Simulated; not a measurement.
# P2K4Be, PBE: a self-consistent calculation at fixed positions

Program: an electronic-structure code (development build), plane waves with its own PAW datasets. The cell is a slab in vacuum. It was generated, and needn't be a real material.

## Input

Lengths are in Å, energies in eV and positions fractional. Keys for the starting density, mixing and convergence are left out.

```yaml
crystal:
  lattice:
    - [8.624879, 0.0, 0.0]
    - [-3.534771, 8.948459, 0.0]
    - [0.0, 0.0, 17.65749035]
  atoms:
    - { symbol: P, position: [0.2428, 0.834406, 0.49519781] }
    - { symbol: P, position: [0.760905, 0.676244, 0.50005809] }
    - { symbol: K, position: [0.130293, 0.125005, 0.50480219] }
    - { symbol: K, position: [0.868384, 0.382896, 0.49770201] }
    - { symbol: K, position: [0.623833, 0.955528, 0.50197908] }
    - { symbol: K, position: [0.387447, 0.559129, 0.50132384] }
    - { symbol: Be, position: [0.005446, 0.750525, 0.49562941] }
kpoints:
  mp_grid: { grid: [3, 2, 1], shift: [0.5, 0.5, 0.0] }
magnetization:
  spin_polarized: false
scf:
  occupations: { method: fermi_dirac }
hamiltonian:
  pseudopotentials: { kind: paw }
  xc: pbe
basis:
  ecutwfc: 420
```

## Result

- Free energy: -7753.9125 eV per cell, -1107.7018 eV per atom (its zero depends on the PAW datasets)
- Energy extrapolated to zero smearing: -7753.7761 eV per cell
- Valence electrons: 48
- k-points at the start of the run: 3
- Spin: not polarised

Electrons near each atom are the smooth valence density's integral over a sphere (radii in Å: P 1.39, K 1.40, Be 1.31). The spheres may overlap, only waves up to 11 Å⁻¹ are summed, and the values aren't ionic charges.

| Atom | Electrons |
|---|---|
| P 1 | 4.41 |
| P 2 | 4.37 |
| K 3 | 7.81 |
| K 4 | 7.81 |
| K 5 | 7.83 |
| K 6 | 7.84 |
| Be 7 | 2.28 |

Long-wave Fourier components of the smooth valence density, as its integral over the cell times exp(-iG·r), in electrons:

| h k l | d, Å | Re | Im |
|---|---|---|---|
| 0 0 1 | 17.657 | -46.8 | 0.10 |
| 0 1 0 | 8.948 | 0.26 | 4.50 |
| 0 0 2 | 8.829 | 43.6 | -0.21 |
| 1 0 0 | 8.022 | 1.37 | 0.39 |
| 0 1 1 | 7.982 | -0.03 | -4.04 |
| 0 1 -1 | 7.982 | -0.46 | -4.44 |
| 1 -1 0 | 7.497 | -0.06 | 6.11 |
| 1 0 1 | 7.303 | -1.21 | -0.46 |
| 1 0 -1 | 7.303 | -1.36 | -0.32 |
| 1 -1 1 | 6.901 | -0.19 | -5.71 |
| 1 -1 -1 | 6.901 | 0.32 | -6.57 |
| 0 1 2 | 6.285 | -0.17 | 3.11 |
| 0 1 -2 | 6.285 | 0.59 | 3.90 |
| 1 0 2 | 5.937 | 0.89 | 0.52 |

This state isn't known to be the ground state.
